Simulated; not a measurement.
# Ag2F6Rb2, r2SCAN: a self-consistent calculation at fixed positions

Program: an electronic-structure code (development build), plane waves with its own PAW datasets. The cell is a known structure type with other elements put in, at an estimated volume, with no exact symmetry. It was generated, and needn't be a real material.

## Input

Lengths are in Å, energies in eV and positions fractional. Keys for the starting density, mixing and convergence are left out.

```yaml
crystal:
  lattice:
    - [-3.34911725, 3.32595234, 4.32040947]
    - [3.38576631, -3.23744058, 4.28148222]
    - [3.12151544, 3.00983877, -4.25397332]
  atoms:
    - { symbol: Ag, position: [0.512354, 0.013999, 0.521442] }
    - { symbol: Ag, position: [0.993479, 0.500176, 0.500646] }
    - { symbol: F, position: [0.752552, 0.250389, 0.496633] }
    - { symbol: F, position: [0.254713, 0.773903, 0.504826] }
    - { symbol: Rb, position: [0.253185, 0.25773, 0.008147] }
    - { symbol: Rb, position: [0.743432, 0.736911, 0.975838] }
    - { symbol: F, position: [0.725331, 0.229996, 0.951198] }
    - { symbol: F, position: [0.221885, 0.256112, 0.498589] }
    - { symbol: F, position: [0.273368, 0.782077, 0.047748] }
    - { symbol: F, position: [0.772751, 0.723171, 0.501479] }
kpoints:
  mp_grid: { grid: [4, 4, 4], shift: [0.5, 0.0, 0.0] }
magnetization:
  spin_polarized: false
scf:
  occupations: { method: fermi_dirac }
  lower_state_search: "off"
hamiltonian:
  pseudopotentials: { kind: paw }
  xc: r2scan
basis:
  ecutwfc: 500
```

## Result

- Free energy: -26625.2178 eV per cell, -2662.5218 eV per atom (its zero depends on the PAW datasets)
- Energy extrapolated to zero smearing: -26625.1833 eV per cell
- Valence electrons: 98
- k-points at the start of the run: 32
- Spin: not polarised

Electrons near each atom are the smooth valence density's integral over a sphere (radii in Å: Ag 1.40, F 0.96, Rb 1.40). The spheres may overlap, only waves up to 11 Å⁻¹ are summed, and the values aren't ionic charges.

| Atom | Electrons |
|---|---|
| Ag 1 | 18.21 |
| Ag 2 | 17.91 |
| F 3 | 6.69 |
| F 4 | 6.68 |
| Rb 5 | 7.44 |
| Rb 6 | 7.44 |
| F 7 | 6.74 |
| F 8 | 6.67 |
| F 9 | 6.68 |
| F 10 | 6.69 |

Long-wave Fourier components of the smooth valence density, as the integral over the cell of the density times exp(-iG·r), in electrons:

| h k l | d, Å | Re | Im |
|---|---|---|---|
| 0 1 0 | 5.207 | 0.78 | -1.62 |
| 1 0 -1 | 5.159 | 0.63 | 0.12 |
| 1 0 0 | 5.147 | -0.28 | 1.87 |
| 0 1 -1 | 5.043 | -0.44 | -0.46 |
| 1 -1 0 | 4.700 | -32.0 | -2.73 |
| 0 0 1 | 4.378 | -31.8 | 2.79 |
| 1 1 -1 | 4.300 | 31.2 | 2.23 |
| 1 -1 -1 | 3.247 | 24.6 | 2.76 |
| 2 0 -1 | 3.187 | -24.2 | -0.73 |
| 1 -1 1 | 3.162 | 24.2 | -0.13 |
| 0 2 -1 | 3.159 | -24.0 | 1.34 |
| 1 1 0 | 3.101 | -23.6 | -1.03 |
| 1 1 -2 | 3.036 | -23.1 | -3.63 |
| 2 -1 -1 | 2.813 | -4.22 | 0.31 |

This state isn't known to be the ground state.
